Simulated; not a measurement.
# O6WBa2Ni, a composed functional: a self-consistent calculation at fixed positions

Program: an electronic-structure code (development build), plane waves with its own PAW datasets. The cell is a slab in vacuum. It was generated, and needn't be a real material.

## Input

Lengths are in Å, energies in eV and positions fractional. Keys for the starting density, mixing and convergence are left out.

```yaml
crystal:
  lattice:
    - [5.527994, 0.0, 0.0]
    - [-2.664882, 4.966271, 0.0]
    - [0.0, 0.0, 20.54450429]
  atoms:
    - { symbol: O, position: [0.888518, 0.121219, 0.4617096] }
    - { symbol: O, position: [0.340033, 0.111308, 0.46113039] }
    - { symbol: O, position: [0.523841, 0.488447, 0.58359596] }
    - { symbol: O, position: [0.070269, 0.48062, 0.58626405] }
    - { symbol: O, position: [0.530264, 0.946029, 0.58250619] }
    - { symbol: O, position: [0.883873, 0.650274, 0.46191489] }
    - { symbol: W, position: [0.050367, 0.982839, 0.41373595], spin: 1.0 }
    - { symbol: Ba, position: [0.379402, 0.63349, 0.46772297] }
    - { symbol: Ba, position: [0.032448, 0.966035, 0.57805249] }
    - { symbol: Ni, position: [0.713272, 0.309891, 0.52391351], spin: -2.0 }
kpoints:
  mp_grid: { grid: [4, 4, 1], shift: [0.5, 0.5, 0.0] }
magnetization:
  spin_polarized: true
scf:
  occupations: { method: fermi_dirac }
hamiltonian:
  pseudopotentials: { kind: paw }
  xc: { exchange: r2scan, correlation: pbe }
efield:
  axis: 3
  dipole_correction: true
basis:
  ecutwfc: 500
```

## Result

- Free energy: -31575.2923 eV per cell, -3157.5292 eV per atom (its zero depends on the PAW datasets)
- Energy extrapolated to zero smearing: -31575.2772 eV per cell
- Valence electrons: 88
- k-points at the start of the run: 8
- Spin: collinear
- Total spin moment of the cell: about 0.0 μB

Electrons near each atom are the smooth valence density's integral over a sphere (radii in Å: O 0.95, W 1.40, Ba 1.40, Ni 1.38). The spheres may overlap, only waves up to 11 Å⁻¹ are summed, and the values aren't ionic charges. The spin moments are the program's own, from other spheres that don't overlap.

| Atom | Electrons | Spin moment, μB |
|---|---|---|
| O 1 | 5.86 | -0.07 |
| O 2 | 5.88 | -0.05 |
| O 3 | 5.44 | 0.46 |
| O 4 | 5.41 | 0.58 |
| O 5 | 5.44 | 0.56 |
| O 6 | 5.73 | 0.07 |
| W 7 | 13.57 | -0.02 |
| Ba 8 | 7.40 | -0.01 |
| Ba 9 | 7.36 | -0.01 |
| Ni 10 | 17.22 | -1.47 |

Long-wave Fourier components of the smooth valence density, as its integral over the cell times exp(-iG·r), in electrons:

| h k l | d, Å | Re | Im |
|---|---|---|---|
| 0 0 1 | 20.544 | -80.3 | 3.05 |
| 0 0 2 | 10.272 | 60.1 | -5.03 |
| 0 0 3 | 6.848 | -34.1 | 4.96 |
| 0 0 4 | 5.136 | 10.0 | -2.45 |
| 0 1 0 | 4.966 | 5.67 | -9.69 |
| 1 0 0 | 4.871 | 7.39 | 8.61 |
| 0 1 1 | 4.827 | -2.24 | 3.14 |
| 0 1 -1 | 4.827 | -6.14 | 16.7 |
| 1 -1 0 | 4.789 | -0.10 | -10.5 |
| 1 0 1 | 4.740 | -9.19 | -15.4 |
| 1 0 -1 | 4.740 | -2.48 | -3.07 |
| 1 -1 1 | 4.664 | -0.55 | 3.35 |
| 1 -1 -1 | 4.664 | 3.75 | 16.8 |
| 0 1 2 | 4.471 | -3.39 | 0.97 |

This state isn't known to be the ground state.
